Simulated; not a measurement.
# MnSb2O6, PBE: a self-consistent calculation at fixed positions

Program: an electronic-structure code (development build), plane waves with its own PAW datasets. The cell is strained, with displaced atoms. It was generated, and needn't be a real material.

## Input

Lengths are in Å, energies in eV and positions fractional. Keys for the starting density, mixing and convergence are left out.

```yaml
crystal:
  lattice:
    - [5.142454, -0.054438, 0.013886]
    - [-2.618367, 4.556288, 0.010316]
    - [0.012436, 0.017847, 4.705737]
  atoms:
    - { symbol: Mn, position: [0.999889, 0.00311, 0.006497] }
    - { symbol: Sb, position: [0.331552, 0.662662, 0.500748] }
    - { symbol: Sb, position: [0.664583, 0.338467, 0.483845] }
    - { symbol: O, position: [0.355335, 0.987964, 0.270395] }
    - { symbol: O, position: [0.005465, 0.356577, 0.266616] }
    - { symbol: O, position: [0.648815, 0.662934, 0.267512] }
    - { symbol: O, position: [0.000309, 0.645475, 0.72055] }
    - { symbol: O, position: [0.65946, 0.007611, 0.724444] }
    - { symbol: O, position: [0.364104, 0.370722, 0.728053] }
kpoints:
  mp_grid: { grid: [4, 4, 4], shift: [0.0, 0.0, 0.0] }
magnetization:
  spin_polarized: false
scf:
  occupations: { method: fermi_dirac }
  lower_state_search: "off"
hamiltonian:
  pseudopotentials: { kind: paw }
  xc: pbe
basis:
  ecutwfc: 420
```

## Result

- Free energy: -20266.4358 eV per cell, -2251.8262 eV per atom (its zero depends on the PAW datasets)
- Energy extrapolated to zero smearing: -20266.3055 eV per cell
- Valence electrons: 81
- k-points at the start of the run: 36
- Spin: not polarised

Electrons near each atom are the smooth valence density's integral over a sphere (radii in Å: Mn 1.40, Sb 1.40, O 0.95). The spheres may overlap, only waves up to 11 Å⁻¹ are summed, and the values aren't ionic charges.

| Atom | Electrons |
|---|---|
| Mn 1 | 14.00 |
| Sb 2 | 14.15 |
| Sb 3 | 13.88 |
| O 4 | 5.75 |
| O 5 | 5.76 |
| O 6 | 5.76 |
| O 7 | 5.75 |
| O 8 | 5.70 |
| O 9 | 5.76 |

Long-wave Fourier components of the smooth valence density, as its integral over the cell times exp(-iG·r), in electrons:

| h k l | d, Å | Re | Im |
|---|---|---|---|
| 0 0 1 | 4.706 | -14.7 | -1.68 |
| 0 1 0 | 4.528 | -1.72 | 0.69 |
| 1 -1 0 | 4.512 | -0.72 | 1.28 |
| 1 0 0 | 4.431 | -0.95 | 0.26 |
| 0 1 1 | 3.275 | 20.4 | -1.25 |
| 1 -1 1 | 3.258 | 19.5 | 0.72 |
| 1 -1 -1 | 3.255 | 20.4 | 0.01 |
| 0 1 -1 | 3.250 | 20.8 | 0.12 |
| 1 0 1 | 3.240 | 20.4 | 0.13 |
| 1 0 -1 | 3.212 | 19.6 | 0.05 |
| 1 -2 0 | 2.627 | 12.8 | 0.27 |
| 1 1 0 | 2.580 | 13.6 | 0.48 |
| 2 -1 0 | 2.571 | 12.6 | 0.88 |
| 0 0 2 | 2.353 | 1.89 | -0.35 |

This state isn't known to be the ground state.
